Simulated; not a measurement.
# O2Sm2S, PBE with spin-orbit coupling: a self-consistent calculation at fixed positions

Program: an electronic-structure code (development build), plane waves with its own PAW datasets. The cell matches entry 1525825 of the Crystallography Open Database, at 1.045 times its volume per atom.

## Input

Lengths are in Å, energies in eV and positions fractional. Keys for the starting density, mixing and convergence are left out.

```yaml
crystal:
  lattice:
    - [1.972039, 3.415671, 0.0]
    - [-1.972039, 3.415671, 0.0]
    - [0.0, 0.0, 6.807517]
  atoms:
    - { symbol: O, position: [0.6667, 0.6666, 0.627] }
    - { symbol: O, position: [0.3333, 0.3334, 0.373] }
    - { symbol: Sm, position: [0.6667, 0.6666, 0.2803], spin: 5, spin_axis: [0.0, 0.0, 1.0] }
    - { symbol: Sm, position: [0.3333, 0.3334, 0.7197], spin: 5, spin_axis: [0.0, 0.0, 1.0] }
    - { symbol: S, position: [0.0, 0.0, 0.0] }
kpoints:
  mp_grid: { grid: [5, 5, 3], shift: [0.0, 0.0, 0.0] }
magnetization:
  noncollinear: true
  spin_orbit: true
scf:
  occupations: { method: gaussian, width: 0.2221 }
hamiltonian:
  pseudopotentials: { kind: paw_fr }
  xc: pbe
basis:
  ecutwfc: 420
```

## Result

- Free energy: -18552.1772 eV per cell, -3710.4354 eV per atom (its zero depends on the PAW datasets)
- Energy extrapolated to zero smearing: -18552.0330 eV per cell
- Valence electrons: 50
- k-points at the start of the run: 24
- Spin: spinor wavefunctions
- Total spin moment of the cell: about (0.0, 0.0, 9.9) μB

Electrons near each atom are the smooth valence density's integral over a sphere (radii in Å: O 0.95, Sm 1.40, S 1.32). The spheres may overlap, only waves up to 11 Å⁻¹ are summed, and the values aren't ionic charges. The spin moments are the program's own, under a smooth weight round each atom that overlaps its neighbours', so an atom can show some of a neighbour's spin and they needn't add up to the total.

| Atom | Electrons | Spin moment (x, y, z), μB |
|---|---|---|
| O 1 | 5.66 | 0.00, 0.00, 0.01 |
| O 2 | 5.66 | 0.00, 0.00, 0.01 |
| Sm 3 | 13.69 | 0.00, 0.00, 4.83 |
| Sm 4 | 13.69 | 0.00, 0.00, 4.83 |
| S 5 | 5.36 | 0.00, 0.00, -0.12 |

Long-wave Fourier components of the smooth valence density, as its integral over the cell times exp(-iG·r), in electrons:

| h k l | d, Å | Re | Im |
|---|---|---|---|
| 0 0 1 | 6.808 | -8.01 | 0.00 |
| 0 1 0 | 3.416 | -11.4 | 0.00 |
| 1 0 0 | 3.416 | -11.4 | 0.00 |
| 1 1 0 | 3.416 | -11.4 | 0.00 |
| 0 0 2 | 3.404 | -15.0 | 0.00 |
| 0 1 1 | 3.053 | 17.0 | 0.00 |
| 0 1 -1 | 3.053 | -1.57 | 0.00 |
| 1 0 1 | 3.053 | 17.0 | 0.00 |
| 1 0 -1 | 3.053 | -1.58 | 0.00 |
| 1 1 1 | 3.053 | -1.58 | 0.00 |
| 1 1 -1 | 3.053 | 17.0 | 0.00 |
| 0 1 2 | 2.411 | 10.2 | 0.00 |
| 0 1 -2 | 2.411 | 5.84 | 0.00 |
| 1 0 2 | 2.411 | 10.2 | 0.00 |

This state isn't known to be the ground state. An open f shell has many self-consistent states, and a run often ends in a higher one.
